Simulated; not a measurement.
# Br3PbCs, PBE: a self-consistent calculation at fixed positions

Program: an electronic-structure code (development build), plane waves with its own PAW datasets. The cell is a crystal's, with a point defect. It was generated, and needn't be a real material.

## Input

Lengths are in Å, energies in eV and positions fractional. Keys for the starting density, mixing and convergence are left out.

```yaml
crystal:
  lattice:
    - [5.834317, 0.041522, 0.002713]
    - [0.041522, 6.21365, -0.175856]
    - [0.002713, -0.175856, 6.038852]
  atoms:
    - { symbol: Br, position: [0.996487, 0.502911, 0.511614] }
    - { symbol: Pb, position: [0.506805, 0.99891, 0.499011] }
    - { symbol: Br, position: [0.507653, 0.494188, 0.998966] }
    - { symbol: Br, position: [0.499558, 0.504315, 0.498009] }
    - { symbol: Cs, position: [0.0041, 0.004984, 0.006025] }
kpoints:
  mp_grid: { grid: [3, 3, 3], shift: [0.0, 0.0, 0.0] }
magnetization:
  spin_polarized: false
scf:
  occupations: { method: fermi_dirac }
  lower_state_search: "off"
hamiltonian:
  pseudopotentials: { kind: paw }
  xc: pbe
basis:
  ecutwfc: 420
```

## Result

- Free energy: -25928.4989 eV per cell, -5185.6998 eV per atom (its zero depends on the PAW datasets)
- Energy extrapolated to zero smearing: -25928.4043 eV per cell
- Valence electrons: 44
- k-points at the start of the run: 14
- Spin: not polarised

Electrons near each atom are the smooth valence density's integral over a sphere (radii in Å: Br 1.40, Pb 1.40, Cs 1.40). The spheres may overlap, only waves up to 11 Å⁻¹ are summed, and the values aren't ionic charges.

| Atom | Electrons |
|---|---|
| Br 1 | 5.96 |
| Pb 2 | 11.81 |
| Br 3 | 5.95 |
| Br 4 | 5.93 |
| Cs 5 | 6.66 |

Long-wave Fourier components of the smooth valence density, as its integral over the cell times exp(-iG·r), in electrons:

| h k l | d, Å | Re | Im |
|---|---|---|---|
| 0 1 0 | 6.205 | 0.85 | -0.08 |
| 0 0 1 | 6.032 | -10.6 | 0.07 |
| 1 0 0 | 5.834 | -10.5 | 0.70 |
| 0 1 -1 | 4.455 | -0.30 | -0.05 |
| 1 1 0 | 4.280 | -0.42 | -0.10 |
| 1 -1 0 | 4.221 | -0.47 | 0.08 |
| 0 1 1 | 4.206 | -0.50 | -1.14 |
| 1 0 1 | 4.196 | 9.92 | -0.18 |
| 1 0 -1 | 4.190 | 9.93 | -0.64 |
| 1 1 -1 | 3.556 | 16.4 | -0.09 |
| 1 -1 1 | 3.526 | 16.3 | -1.07 |
| 1 1 1 | 3.429 | 15.8 | -0.82 |
| 1 -1 -1 | 3.395 | 15.6 | -0.30 |
| 0 2 0 | 3.103 | 19.9 | -0.15 |

This state isn't known to be the ground state.
